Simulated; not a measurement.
# Zr2Pd, PBE with spin-orbit coupling: a self-consistent calculation at fixed positions

Program: an electronic-structure code (development build), plane waves with its own PAW datasets. The cell is strained, with displaced atoms. It was generated, and needn't be a real material.

## Input

Lengths are in Å, energies in eV and positions fractional. Keys for the starting density, mixing and convergence are left out.

```yaml
crystal:
  lattice:
    - [-0.147162, 3.518602, 0.120184]
    - [3.320268, -0.147162, -0.120566]
    - [1.785003, 1.4879, -5.266224]
  atoms:
    - { symbol: Zr, position: [0.493712, 0.367879, 0.290865] }
    - { symbol: Zr, position: [0.591113, 0.634467, 0.701487] }
    - { symbol: Pd, position: [0.001104, 0.973487, 0.010374], spin: 1, spin_axis: [0.3101, 0.25849, -0.91489] }
kpoints:
  mp_grid: { grid: [5, 6, 4], shift: [0.0, 0.0, 0.5] }
magnetization:
  noncollinear: true
  spin_orbit: true
scf:
  occupations: { method: fermi_dirac, width: 0.0204 }
hamiltonian:
  pseudopotentials: { kind: paw_fr }
  xc: pbe
basis:
  ecutwfc: 420
```

## Result

- Free energy: -15344.5970 eV per cell, -5114.8657 eV per atom (its zero depends on the PAW datasets)
- Energy extrapolated to zero smearing: -15344.5947 eV per cell
- Valence electrons: 42
- k-points at the start of the run: 120
- Spin: spinor wavefunctions, with every site's spin moment under 0.01 μB

Electrons near each atom are the smooth valence density's integral over a sphere (radii in Å: Zr 1.40, Pd 1.40). The spheres may overlap, only waves up to 11 Å⁻¹ are summed, and the values aren't ionic charges.

| Atom | Electrons |
|---|---|
| Zr 1 | 10.21 |
| Zr 2 | 10.08 |
| Pd 3 | 17.50 |

Long-wave Fourier components of the smooth valence density, as the integral over the cell of the density times exp(-iG·r), in electrons:

| h k l | d, Å | Re | Im |
|---|---|---|---|
| 0 0 1 | 5.247 | 10.3 | -1.14 |
| 1 0 0 | 3.391 | 0.29 | 3.34 |
| 1 0 1 | 3.257 | 12.0 | -0.79 |
| 0 1 1 | 3.217 | 5.50 | 1.16 |
| 0 1 0 | 3.091 | 3.60 | 2.04 |
| 0 0 2 | 2.623 | 1.89 | -1.77 |
| 1 0 -1 | 2.562 | 15.1 | -0.92 |
| 1 -1 0 | 2.509 | 17.4 | -3.77 |
| 0 1 2 | 2.490 | 18.5 | 0.71 |
| 1 0 2 | 2.396 | 17.4 | -3.08 |
| 1 -1 -1 | 2.358 | 11.2 | -1.57 |
| 0 1 -1 | 2.323 | 16.1 | 1.86 |
| 1 1 1 | 2.311 | 14.9 | -0.69 |
| 1 -1 1 | 2.179 | 2.90 | -0.75 |

This state isn't known to be the ground state.
